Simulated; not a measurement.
# Mo2Ta2N2, a composed functional: a self-consistent calculation at fixed positions

Program: an electronic-structure code (development build), plane waves with its own PAW datasets. The cell matches entry 1525430 of the Crystallography Open Database, at 0.985 times its volume per atom.

## Input

Lengths are in Å, energies in eV and positions fractional. Keys for the starting density, mixing and convergence are left out.

```yaml
crystal:
  lattice:
    - [3.065243, 0.0, 0.0]
    - [0.0, 3.065243, 0.0]
    - [0.0, 0.0, 7.760109]
  atoms:
    - { symbol: Mo, position: [0.0, 0.5, 0.9], spin: 2.0 }
    - { symbol: Mo, position: [0.5, 0.0, 0.1], spin: 2.0 }
    - { symbol: Ta, position: [0.0, 0.5, 0.335] }
    - { symbol: Ta, position: [0.5, 0.0, 0.665] }
    - { symbol: "N", position: [0.0, 0.5, 0.617] }
    - { symbol: "N", position: [0.5, 0.0, 0.383] }
kpoints:
  mp_grid: { grid: [4, 4, 1], shift: [0, 0, 0] }
magnetization:
  spin_polarized: true
scf:
  occupations: { method: fermi_dirac }
hamiltonian:
  pseudopotentials: { kind: paw }
  xc:
    exchange: pbe
    correlation: pbe
    exx: { coeff: 0.228, omega: 0.235 }
basis:
  ecutwfc: 420
```

## Result

The hybrid ran on the mesh above. Its free energy and density were then corrected to a 6×6×3 mesh, by adding the change that a PBE run showed between the two meshes.

- Free energy: -30553.6328 eV per cell, -5092.2721 eV per atom (its zero depends on the PAW datasets)
- Valence electrons: 64
- k-points at the start of the run: 6
- Spin: collinear
- Total spin moment of the cell: about 0.2 μB

Electrons near each atom are the smooth valence density's integral over a sphere (radii in Å: Mo 1.40, Ta 1.40, N 1.02). The spheres may overlap, only waves up to 11 Å⁻¹ are summed, and the values aren't ionic charges. The spin moments are the program's own, from other spheres that don't overlap.

| Atom | Electrons | Spin moment, μB |
|---|---|---|
| Mo 1 | 13.02 | 0.02 |
| Mo 2 | 13.02 | 0.02 |
| Ta 3 | 11.53 | 0.03 |
| Ta 4 | 11.53 | 0.03 |
| N 5 | 5.15 | 0.00 |
| N 6 | 5.15 | 0.00 |

Long-wave Fourier components of the smooth valence density, as its integral over the cell times exp(-iG·r), in electrons:

| h k l | d, Å | Re | Im |
|---|---|---|---|
| 0 0 1 | 7.760 | 1.90 | 0.00 |
| 0 0 2 | 3.880 | -1.31 | 0.00 |
| 0 1 1 | 2.851 | 0.00 | -2.31 |
| 0 1 -1 | 2.851 | 0.00 | 2.31 |
| 1 0 1 | 2.851 | 0.00 | 2.31 |
| 1 0 -1 | 2.851 | 0.00 | -2.31 |
| 0 0 3 | 2.587 | 9.99 | 0.00 |
| 0 1 2 | 2.405 | 0.00 | -14.0 |
| 0 1 -2 | 2.405 | 0.00 | 14.0 |
| 1 0 2 | 2.405 | 0.00 | 14.0 |
| 1 0 -2 | 2.405 | 0.00 | -14.0 |
| 1 1 0 | 2.167 | -22.6 | 0.00 |
| 1 -1 0 | 2.167 | -22.6 | 0.00 |
| 1 1 1 | 2.088 | -0.30 | 0.00 |

This state isn't known to be the ground state.
